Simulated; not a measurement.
# Pt3Se4Cs2, PBE: a self-consistent calculation at fixed positions

Program: an electronic-structure code (development build), plane waves with its own PAW datasets. The cell is a known structure type with other elements put in, then strained and with its atoms displaced. It was generated, and needn't be a real material.

## Input

Lengths are in Å, energies in eV and positions fractional. Keys for the starting density, mixing and convergence are left out.

```yaml
crystal:
  lattice:
    - [-5.606805, 0.369665, 3.5798]
    - [5.437771, -0.117805, 3.292522]
    - [-0.389747, 7.420598, 3.704181]
  atoms:
    - { symbol: Pt, position: [0.003255, 0.999601, 0.00271] }
    - { symbol: Se, position: [0.716995, 0.055477, 0.227981] }
    - { symbol: Se, position: [0.280105, 0.932868, 0.761961] }
    - { symbol: Se, position: [0.949514, 0.275945, 0.777397] }
    - { symbol: Se, position: [0.046306, 0.727033, 0.230938] }
    - { symbol: Pt, position: [0.01327, 0.509069, 0.990567] }
    - { symbol: Pt, position: [0.509973, 0.98836, 0.987707] }
    - { symbol: Cs, position: [0.663046, 0.675203, 0.681923] }
    - { symbol: Cs, position: [0.340588, 0.351251, 0.311613] }
kpoints:
  mp_grid: { grid: [4, 4, 3], shift: [0.0, 0.5, 0.5] }
magnetization:
  spin_polarized: false
scf:
  occupations: { method: fermi_dirac }
  lower_state_search: "off"
hamiltonian:
  pseudopotentials: { kind: paw }
  xc: pbe
basis:
  ecutwfc: 420
```

## Result

- Free energy: -70792.5308 eV per cell, -7865.8368 eV per atom (its zero depends on the PAW datasets)
- Energy extrapolated to zero smearing: -70792.5222 eV per cell
- Valence electrons: 136
- k-points at the start of the run: 24
- Spin: not polarised

Electrons near each atom are the smooth valence density's integral over a sphere (radii in Å: Pt 1.40, Se 1.40, Cs 1.40). The spheres may overlap, only waves up to 11 Å⁻¹ are summed, and the values aren't ionic charges.

| Atom | Electrons |
|---|---|
| Pt 1 | 17.06 |
| Se 2 | 15.08 |
| Se 3 | 15.11 |
| Se 4 | 15.15 |
| Se 5 | 15.04 |
| Pt 6 | 17.00 |
| Pt 7 | 16.89 |
| Cs 8 | 6.68 |
| Cs 9 | 6.68 |

Long-wave Fourier components of the smooth valence density, as its integral over the cell times exp(-iG·r), in electrons:

| h k l | d, Å | Re | Im |
|---|---|---|---|
| 0 0 1 | 7.261 | 51.1 | 1.81 |
| 1 0 1 | 5.714 | 30.8 | -0.11 |
| 1 -1 0 | 5.503 | -30.8 | 3.15 |
| 0 1 1 | 5.334 | 27.1 | 0.99 |
| 1 0 0 | 5.306 | 29.8 | -0.25 |
| 0 1 0 | 5.279 | 30.3 | 3.54 |
| 1 -1 1 | 4.572 | -23.3 | -0.40 |
| 1 -1 -1 | 4.220 | -18.8 | 6.22 |
| 1 0 2 | 3.963 | 7.20 | 0.49 |
| 0 1 2 | 3.718 | 7.25 | -1.72 |
| 0 1 -1 | 3.662 | 8.05 | 0.45 |
| 0 0 2 | 3.630 | -14.8 | 2.53 |
| 1 0 -1 | 3.572 | 6.85 | 0.65 |
| 1 1 1 | 3.426 | 42.2 | 0.22 |

This state isn't known to be the ground state.
